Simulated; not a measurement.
# NiGa, a composed functional: a self-consistent calculation at fixed positions

Program: an electronic-structure code (development build), plane waves with its own PAW datasets. The cell matches entry 1523760 of the Crystallography Open Database, at 1.044 times its volume per atom.

## Input

Lengths are in Å, energies in eV and positions fractional. Keys for the starting density, mixing and convergence are left out.

```yaml
crystal:
  lattice:
    - [2.92817544, 0.0, 0.0]
    - [0.0, 2.92817544, 0.0]
    - [0.0, 0.0, 2.92817544]
  atoms:
    - { symbol: Ni, position: [0.5, 0.5, 0.5], spin: 2.0 }
    - { symbol: Ga, position: [0.0, 0.0, 0.0] }
kpoints:
  mp_grid: { grid: [6, 6, 6], shift: [0, 0, 0] }
magnetization:
  spin_polarized: true
scf:
  occupations: { method: methfessel_paxton, width: 0.1554 }
hamiltonian:
  pseudopotentials: { kind: paw }
  xc:
    exchange: pbe
    correlation: pbe
    exx: { coeff: 0.441, omega: 0.27 }
basis:
  ecutwfc: 420
```

## Result

- Free energy: -9621.1712 eV per cell, -4810.5856 eV per atom (its zero depends on the PAW datasets)
- Energy extrapolated to zero smearing: -9621.1714 eV per cell
- Valence electrons: 31
- k-points at the start of the run: 20
- Spin: collinear
- Total spin moment of the cell: about 0.6 μB

Electrons near each atom are the smooth valence density's integral over a sphere (radii in Å: Ni 1.38, Ga 1.40). The spheres may overlap, only waves up to 11 Å⁻¹ are summed, and the values aren't ionic charges. The spin moments are the program's own, from other spheres that don't overlap.

| Atom | Electrons | Spin moment, μB |
|---|---|---|
| Ni 1 | 18.07 | 0.70 |
| Ga 2 | 12.46 | 0.00 |

Long-wave Fourier components of the smooth valence density, as its integral over the cell times exp(-iG·r), in electrons:

| h k l | d, Å | Re | Im |
|---|---|---|---|
| 0 0 1 | 2.928 | -4.57 | 0.00 |
| 0 1 0 | 2.928 | -4.58 | 0.00 |
| 1 0 0 | 2.928 | -4.58 | 0.00 |
| 0 1 1 | 2.071 | 17.9 | 0.00 |
| 0 1 -1 | 2.071 | 17.9 | 0.00 |
| 1 0 1 | 2.071 | 17.9 | 0.00 |
| 1 0 -1 | 2.071 | 17.9 | 0.00 |
| 1 1 0 | 2.071 | 18.0 | 0.00 |
| 1 -1 0 | 2.071 | 18.0 | 0.00 |
| 1 1 1 | 1.691 | -2.97 | 0.00 |
| 1 1 -1 | 1.691 | -2.97 | 0.00 |
| 1 -1 1 | 1.691 | -2.97 | 0.00 |
| 1 -1 -1 | 1.691 | -2.97 | 0.00 |
| 0 0 2 | 1.464 | 12.8 | 0.00 |

This state isn't known to be the ground state.
